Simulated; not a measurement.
# Cl12Al4, r2SCAN: a self-consistent calculation at fixed positions

Program: an electronic-structure code (development build), plane waves with its own PAW datasets. The cell is a slab in vacuum. It was generated, and needn't be a real material.

## Input

Lengths are in Å, energies in eV and positions fractional. Keys for the starting density, mixing and convergence are left out.

```yaml
crystal:
  lattice:
    - [5.812468, 0.0, 0.0]
    - [-2.946514, -5.07098, 0.0]
    - [0.0, 0.0, 25.55709662]
  atoms:
    - { symbol: Cl, position: [0.2792, 0.663254, 0.44230278] }
    - { symbol: Cl, position: [0.587663, 0.921851, 0.66741136] }
    - { symbol: Cl, position: [0.65897, 0.073437, 0.33258864] }
    - { symbol: Cl, position: [0.915038, 0.316793, 0.56073304] }
    - { symbol: Cl, position: [0.014225, 0.640754, 0.33808042] }
    - { symbol: Cl, position: [0.32364, 0.941305, 0.56602876] }
    - { symbol: Cl, position: [0.662182, 0.309976, 0.43236812] }
    - { symbol: Cl, position: [0.998493, 0.645844, 0.66351893] }
    - { symbol: Cl, position: [0.295833, 0.302696, 0.3363099] }
    - { symbol: Cl, position: [0.597023, 0.615751, 0.57365904] }
    - { symbol: Cl, position: [0.043685, 0.022798, 0.44155476] }
    - { symbol: Cl, position: [0.266067, 0.300447, 0.66623127] }
    - { symbol: Al, position: [0.997764, 0.339627, 0.37861536] }
    - { symbol: Al, position: [0.337954, 0.648114, 0.61852753] }
    - { symbol: Al, position: [0.353239, 0.973813, 0.37828735] }
    - { symbol: Al, position: [0.604181, 0.275108, 0.59375609] }
kpoints:
  mp_grid: { grid: [4, 4, 1], shift: [0.5, 0.5, 0.0] }
magnetization:
  spin_polarized: false
scf:
  occupations: { method: fermi_dirac, width: 0.044 }
  lower_state_search: "off"
hamiltonian:
  pseudopotentials: { kind: paw }
  xc: r2scan
efield:
  axis: 3
  dipole_correction: true
basis:
  ecutwfc: 500
```

## Result

- Free energy: -15185.0670 eV per cell, -949.0667 eV per atom (its zero depends on the PAW datasets)
- Energy extrapolated to zero smearing: -15185.0670 eV per cell
- Valence electrons: 96
- k-points at the start of the run: 8
- Spin: not polarised

Electrons near each atom are the smooth valence density's integral over a sphere (radii in Å: Cl 1.28, Al 1.40). The spheres may overlap, only waves up to 11 Å⁻¹ are summed, and the values aren't ionic charges.

| Atom | Electrons |
|---|---|
| Cl 1 | 6.29 |
| Cl 2 | 6.41 |
| Cl 3 | 6.54 |
| Cl 4 | 6.47 |
| Cl 5 | 6.48 |
| Cl 6 | 6.52 |
| Cl 7 | 6.33 |
| Cl 8 | 6.29 |
| Cl 9 | 6.38 |
| Cl 10 | 6.53 |
| Cl 11 | 6.24 |
| Cl 12 | 6.28 |
| Al 13 | 3.03 |
| Al 14 | 3.48 |
| Al 15 | 2.89 |
| Al 16 | 3.39 |

Long-wave Fourier components of the smooth valence density, as its integral over the cell times exp(-iG·r), in electrons:

| h k l | d, Å | Re | Im |
|---|---|---|---|
| 0 0 1 | 25.557 | -68.2 | 0.46 |
| 0 0 2 | 12.778 | 9.92 | -0.65 |
| 0 0 3 | 8.519 | 29.9 | 0.57 |
| 0 0 4 | 6.389 | -27.8 | -0.36 |
| 0 0 5 | 5.111 | 4.13 | -0.07 |
| 0 1 0 | 5.071 | -1.70 | -3.52 |
| 1 -1 0 | 5.060 | -11.9 | -0.34 |
| 1 0 0 | 5.026 | -0.88 | -6.37 |
| 0 1 1 | 4.974 | -5.10 | 0.59 |
| 0 1 -1 | 4.974 | 7.70 | 4.14 |
| 1 -1 1 | 4.964 | 5.98 | 3.32 |
| 1 -1 -1 | 4.964 | 11.7 | -1.60 |
| 1 0 1 | 4.931 | 0.55 | 0.51 |
| 1 0 -1 | 4.931 | 0.85 | 7.77 |

This state isn't known to be the ground state.
